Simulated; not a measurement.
# Na2Pb6, LDA: a self-consistent calculation at fixed positions

Program: an electronic-structure code (development build), plane waves with its own PAW datasets. The cell is strained, with displaced atoms. It was generated, and needn't be a real material.

## Input

Lengths are in Å, energies in eV and positions fractional. Keys for the starting density, mixing and convergence are left out.

```yaml
crystal:
  lattice:
    - [4.826494, 0.011029, -4.820061]
    - [0.066903, 4.779574, 0.055874]
    - [4.818983, 0.122777, 4.81255]
  atoms:
    - { symbol: Na, position: [0.980974, 0.999719, 0.995165] }
    - { symbol: Na, position: [0.498869, 0.000103, 0.482338] }
    - { symbol: Pb, position: [0.276462, 0.517831, 0.747882] }
    - { symbol: Pb, position: [0.755049, 0.523329, 0.24808] }
    - { symbol: Pb, position: [0.00428, 0.999255, 0.519381] }
    - { symbol: Pb, position: [0.499512, 0.017936, 0.023693] }
    - { symbol: Pb, position: [0.250475, 0.492865, 0.266913] }
    - { symbol: Pb, position: [0.755656, 0.489797, 0.742787] }
kpoints:
  mp_grid: { grid: [3, 4, 3], shift: [0.5, 0.5, 0.5] }
magnetization:
  spin_polarized: false
scf:
  occupations: { method: gaussian, width: 0.2816 }
  lower_state_search: "off"
hamiltonian:
  pseudopotentials: { kind: paw }
  xc: lda
basis:
  ecutwfc: 420
```

## Result

- Free energy: -72548.2541 eV per cell, -9068.5318 eV per atom (its zero depends on the PAW datasets)
- Energy extrapolated to zero smearing: -72548.1762 eV per cell
- Valence electrons: 102
- k-points at the start of the run: 18
- Spin: not polarised

Electrons near each atom are the smooth valence density's integral over a sphere (radii in Å: Na 1.40, Pb 1.40). The spheres may overlap, only waves up to 11 Å⁻¹ are summed, and the values aren't ionic charges.

| Atom | Electrons |
|---|---|
| Na 1 | 8.31 |
| Na 2 | 8.33 |
| Pb 3 | 12.03 |
| Pb 4 | 12.04 |
| Pb 5 | 12.04 |
| Pb 6 | 12.04 |
| Pb 7 | 12.03 |
| Pb 8 | 12.04 |

Long-wave Fourier components of the smooth valence density, as the integral over the cell of the density times exp(-iG·r), in electrons:

| h k l | d, Å | Re | Im |
|---|---|---|---|
| 1 0 0 | 6.821 | -1.30 | 0.72 |
| 0 0 1 | 6.807 | -1.86 | -0.94 |
| 1 0 1 | 4.821 | -5.88 | 4.43 |
| 1 0 -1 | 4.815 | -5.71 | -0.13 |
| 0 1 0 | 4.777 | -5.67 | 0.45 |
| 0 1 1 | 3.979 | 1.75 | -1.92 |
| 1 1 0 | 3.919 | 0.80 | 1.44 |
| 1 -1 0 | 3.907 | 1.11 | -0.50 |
| 0 1 -1 | 3.845 | 1.03 | -0.08 |
| 1 1 1 | 3.442 | -2.47 | 9.00 |
| 1 -1 -1 | 3.432 | -2.75 | -2.07 |
| 2 0 0 | 3.411 | -2.72 | 5.30 |
| 0 0 2 | 3.404 | -3.56 | -1.94 |
| 1 1 -1 | 3.353 | -3.28 | -6.28 |

This state isn't known to be the ground state.
